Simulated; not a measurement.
# Cl2O2Rb2, PBE: a self-consistent calculation at fixed positions

Program: an electronic-structure code (development build), plane waves with its own PAW datasets. The cell is a known structure type with other elements put in, then strained and with its atoms displaced. It was generated, and needn't be a real material.

## Input

Lengths are in Å, energies in eV and positions fractional. Keys for the starting density, mixing and convergence are left out.

```yaml
crystal:
  lattice:
    - [4.264432, 0.005982, -0.008139]
    - [0.005982, 4.315887, 0.012635]
    - [-0.013796, 0.021416, 7.25315]
  atoms:
    - { symbol: Cl, position: [0.96028, 0.506256, 0.634077] }
    - { symbol: Cl, position: [0.482233, 0.989146, 0.359105] }
    - { symbol: O, position: [0.988448, 0.963492, 0.977625] }
    - { symbol: O, position: [0.494145, 0.498975, 0.988907] }
    - { symbol: Rb, position: [0.991552, 0.502199, 0.21311] }
    - { symbol: Rb, position: [0.518036, 0.996795, 0.811001] }
kpoints:
  mp_grid: { grid: [4, 4, 3], shift: [0.5, 0.5, 0.0] }
magnetization:
  spin_polarized: false
scf:
  occupations: { method: fermi_dirac }
  lower_state_search: "off"
hamiltonian:
  pseudopotentials: { kind: paw }
  xc: pbe
basis:
  ecutwfc: 420
```

## Result

- Free energy: -9823.5542 eV per cell, -1637.2590 eV per atom (its zero depends on the PAW datasets)
- Energy extrapolated to zero smearing: -9823.3110 eV per cell
- Valence electrons: 44
- k-points at the start of the run: 24
- Spin: not polarised

Electrons near each atom are the smooth valence density's integral over a sphere (radii in Å: Cl 1.28, O 0.95, Rb 1.40). The spheres may overlap, only waves up to 11 Å⁻¹ are summed, and the values aren't ionic charges.

| Atom | Electrons |
|---|---|
| Cl 1 | 6.02 |
| Cl 2 | 6.05 |
| O 3 | 5.27 |
| O 4 | 5.26 |
| Rb 5 | 7.53 |
| Rb 6 | 7.58 |

Long-wave Fourier components of the smooth valence density, as its integral over the cell times exp(-iG·r), in electrons:

| h k l | d, Å | Re | Im |
|---|---|---|---|
| 0 0 1 | 7.253 | 7.89 | 0.68 |
| 0 1 0 | 4.316 | -0.14 | 1.89 |
| 1 0 0 | 4.264 | -0.11 | 1.83 |
| 0 1 1 | 3.719 | 0.65 | 4.43 |
| 0 1 -1 | 3.699 | 0.80 | -2.77 |
| 1 0 -1 | 3.682 | 0.66 | 3.03 |
| 1 0 1 | 3.670 | -2.33 | -2.94 |
| 0 0 2 | 3.627 | -0.27 | 3.25 |
| 1 1 0 | 3.038 | -6.83 | 0.34 |
| 1 -1 0 | 3.029 | -6.60 | -1.43 |
| 1 1 1 | 2.803 | 9.12 | 3.43 |
| 1 -1 -1 | 2.802 | 9.91 | -0.96 |
| 1 1 -1 | 2.800 | 10.3 | 1.13 |
| 1 -1 1 | 2.788 | 9.76 | 1.54 |

This state isn't known to be the ground state.
